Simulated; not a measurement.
# Rb2O6Cl2, PBE: a self-consistent calculation at fixed positions

Program: an electronic-structure code (development build), plane waves with its own PAW datasets. The cell is disordered. It was generated, and needn't be a real material.

## Input

Lengths are in Å, energies in eV and positions fractional. Keys for the starting density, mixing and convergence are left out.

```yaml
crystal:
  lattice:
    - [5.071718, -0.671422, 0.752704]
    - [0.034263, 5.995357, 0.908513]
    - [-0.345385, 1.384344, 5.969604]
  atoms:
    - { symbol: Rb, position: [0.683471, 0.753149, 0.451572] }
    - { symbol: Rb, position: [0.495974, 0.367125, 0.094995] }
    - { symbol: O, position: [0.458013, 0.051733, 0.658726] }
    - { symbol: O, position: [0.97332, 0.170034, 0.108997] }
    - { symbol: O, position: [0.051401, 0.609317, 0.928057] }
    - { symbol: O, position: [0.181799, 0.831457, 0.625271] }
    - { symbol: O, position: [0.061056, 0.126844, 0.470322] }
    - { symbol: O, position: [0.76573, 0.968606, 0.797473] }
    - { symbol: Cl, position: [0.134258, 0.151213, 0.799498] }
    - { symbol: Cl, position: [0.145481, 0.480678, 0.450039] }
kpoints:
  mp_grid: { grid: [4, 3, 3], shift: [0.5, 0.5, 0.5] }
magnetization:
  spin_polarized: false
scf:
  occupations: { method: fermi_dirac }
  lower_state_search: "off"
hamiltonian:
  pseudopotentials: { kind: paw }
  xc: pbe
basis:
  ecutwfc: 420
```

## Result

- Free energy: -12077.7147 eV per cell, -1207.7715 eV per atom (its zero depends on the PAW datasets)
- Energy extrapolated to zero smearing: -12077.5911 eV per cell
- Valence electrons: 68
- k-points at the start of the run: 18
- Spin: not polarised

Electrons near each atom are the smooth valence density's integral over a sphere (radii in Å: Rb 1.40, O 0.95, Cl 1.28). The spheres may overlap, only waves up to 11 Å⁻¹ are summed, and the values aren't ionic charges.

| Atom | Electrons |
|---|---|
| Rb 1 | 7.50 |
| Rb 2 | 7.49 |
| O 3 | 5.29 |
| O 4 | 5.31 |
| O 5 | 5.22 |
| O 6 | 5.24 |
| O 7 | 5.30 |
| O 8 | 5.25 |
| Cl 9 | 6.10 |
| Cl 10 | 6.19 |

Long-wave Fourier components of the smooth valence density, as its integral over the cell times exp(-iG·r), in electrons:

| h k l | d, Å | Re | Im |
|---|---|---|---|
| 0 0 1 | 5.676 | -5.85 | 9.16 |
| 0 1 0 | 5.588 | 8.52 | -4.56 |
| 1 0 0 | 5.118 | 10.8 | -6.16 |
| 0 1 1 | 5.044 | -11.1 | 4.17 |
| 1 -1 0 | 4.049 | 6.94 | 5.98 |
| 1 0 1 | 4.010 | 4.59 | 5.62 |
| 1 -1 -1 | 3.644 | -4.52 | 3.70 |
| 1 0 -1 | 3.622 | -2.62 | 2.44 |
| 1 1 0 | 3.549 | -3.54 | 1.67 |
| 1 1 1 | 3.543 | 3.85 | 2.50 |
| 0 1 -1 | 3.394 | -0.80 | -18.2 |
| 0 1 2 | 3.034 | -15.8 | -3.10 |
| 1 -1 1 | 3.032 | 2.66 | -8.11 |
| 0 2 1 | 2.993 | 2.33 | 4.87 |

This state isn't known to be the ground state.
